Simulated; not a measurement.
# Al3Er2Si2, PBE: a self-consistent calculation at fixed positions

Program: an electronic-structure code (development build), plane waves with its own PAW datasets. The cell matches entry 1535325 of the Crystallography Open Database, at 0.976 times its volume per atom.

## Input

Lengths are in Å, energies in eV and positions fractional. Keys for the starting density, mixing and convergence are left out.

```yaml
crystal:
  lattice:
    - [0.0, 3.969113, 0.0]
    - [4.981752, -1.984557, 0.0]
    - [1.201517, 0.0, -6.378386]
  atoms:
    - { symbol: Al, position: [0.3052, 0.6104, 0.8659] }
    - { symbol: Al, position: [0.6948, 0.3896, 0.1341] }
    - { symbol: Er, position: [0.61937, 0.23874, 0.67742] }
    - { symbol: Er, position: [0.38063, 0.76126, 0.32258] }
    - { symbol: Si, position: [0.0936, 0.1872, 0.3617] }
    - { symbol: Si, position: [0.9064, 0.8128, 0.6383] }
    - { symbol: Al, position: [0.0, 0.0, 0.0] }
kpoints:
  mp_grid: { grid: [5, 4, 3], shift: [0.0, 0.0, 0.0] }
magnetization:
  spin_polarized: false
scf:
  occupations: { method: tetrahedron }
  lower_state_search: "off"
hamiltonian:
  pseudopotentials: { kind: paw }
  xc: pbe
basis:
  ecutwfc: 420
```

## Result

- Free energy: -27058.8326 eV per cell, -3865.5475 eV per atom (its zero depends on the PAW datasets)
- Valence electrons: 61
- k-points at the start of the run: 31
- Spin: not polarised

Electrons near each atom are the smooth valence density's integral over a sphere (radii in Å: Al 1.40, Er 1.40, Si 1.40). The spheres may overlap, only waves up to 11 Å⁻¹ are summed, and the values aren't ionic charges.

| Atom | Electrons |
|---|---|
| Al 1 | 2.19 |
| Al 2 | 2.19 |
| Er 3 | 20.18 |
| Er 4 | 20.18 |
| Si 5 | 3.61 |
| Si 6 | 3.61 |
| Al 7 | 2.13 |

Long-wave Fourier components of the smooth valence density, as its integral over the cell times exp(-iG·r), in electrons:

| h k l | d, Å | Re | Im |
|---|---|---|---|
| 0 0 1 | 6.378 | -16.4 | 0.00 |
| 0 1 0 | 4.896 | 3.66 | 0.00 |
| 0 1 1 | 4.286 | 24.8 | 0.00 |
| 1 -1 0 | 3.678 | -20.7 | 0.00 |
| 1 0 0 | 3.678 | -20.7 | 0.00 |
| 0 1 -1 | 3.577 | -27.5 | 0.00 |
| 1 -1 -1 | 3.287 | -10.2 | 0.00 |
| 1 0 1 | 3.287 | -10.2 | 0.00 |
| 0 0 2 | 3.189 | -18.5 | 0.00 |
| 1 0 -1 | 3.095 | 26.9 | 0.00 |
| 1 -1 1 | 3.095 | 26.9 | 0.00 |
| 0 1 2 | 2.932 | -22.1 | 0.00 |
| 1 1 0 | 2.521 | 16.2 | 0.00 |
| 1 -2 0 | 2.521 | 16.2 | 0.00 |

This state isn't known to be the ground state.
